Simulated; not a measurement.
# Ni4Li2Sn, r2SCAN: a self-consistent calculation at fixed positions

Program: an electronic-structure code (development build), plane waves with its own PAW datasets. The cell is a crystal's, with a point defect. It was generated, and needn't be a real material.

## Input

Lengths are in Å, energies in eV and positions fractional. Keys for the starting density, mixing and convergence are left out.

```yaml
crystal:
  lattice:
    - [-2.963789, 5.999449, 2.95944]
    - [3.148319, -0.008868, 3.161706]
    - [3.120759, 3.068864, 0.018691]
  atoms:
    - { symbol: Ni, position: [0.12175, 0.356938, 0.269606] }
    - { symbol: Ni, position: [0.643724, 0.868708, 0.247471] }
    - { symbol: Ni, position: [0.359488, 0.134167, 0.718473] }
    - { symbol: Ni, position: [0.905511, 0.618312, 0.745254] }
    - { symbol: Li, position: [0.281903, 0.735026, 0.500661] }
    - { symbol: Li, position: [0.753122, 0.251046, 0.520768] }
    - { symbol: Sn, position: [0.000533, 0.975586, 0.056823] }
kpoints:
  mp_grid: { grid: [3, 5, 5], shift: [0.0, 0.0, 0.5] }
magnetization:
  spin_polarized: false
scf:
  occupations: { method: cold, width: 0.0183 }
  lower_state_search: "off"
hamiltonian:
  pseudopotentials: { kind: paw }
  xc: r2scan
basis:
  ecutwfc: 500
```

## Result

- Free energy: -29826.8403 eV per cell, -4260.9772 eV per atom (its zero depends on the PAW datasets)
- Energy extrapolated to zero smearing: -29826.8403 eV per cell
- Valence electrons: 92
- k-points at the start of the run: 38
- Spin: not polarised

Electrons near each atom are the smooth valence density's integral over a sphere (radii in Å: Ni 1.38, Li 1.40, Sn 1.40). The spheres may overlap, only waves up to 11 Å⁻¹ are summed, and the values aren't ionic charges.

| Atom | Electrons |
|---|---|
| Ni 1 | 17.39 |
| Ni 2 | 17.27 |
| Ni 3 | 17.25 |
| Ni 4 | 17.43 |
| Li 5 | 2.83 |
| Li 6 | 2.82 |
| Sn 7 | 12.52 |

Long-wave Fourier components of the smooth valence density, as its integral over the cell times exp(-iG·r), in electrons:

| h k l | d, Å | Re | Im |
|---|---|---|---|
| 1 0 0 | 6.897 | 16.9 | -2.03 |
| 0 1 0 | 3.791 | 9.09 | -0.29 |
| 0 1 1 | 3.771 | 9.77 | -0.64 |
| 1 0 1 | 3.710 | 13.4 | 1.70 |
| 1 -1 0 | 3.602 | 7.87 | -0.51 |
| 1 1 1 | 3.588 | 7.64 | -0.88 |
| 0 0 1 | 3.562 | -0.20 | -3.15 |
| 2 0 0 | 3.448 | 5.08 | -0.12 |
| 1 1 0 | 3.099 | -42.9 | 1.75 |
| 1 -1 -1 | 3.086 | -42.6 | 7.52 |
| 2 0 1 | 3.035 | -41.2 | -0.41 |
| 2 -1 0 | 2.810 | -0.07 | -4.89 |
| 1 0 -1 | 2.806 | 3.63 | 4.28 |
| 2 1 1 | 2.805 | -0.14 | -5.53 |

This state isn't known to be the ground state.
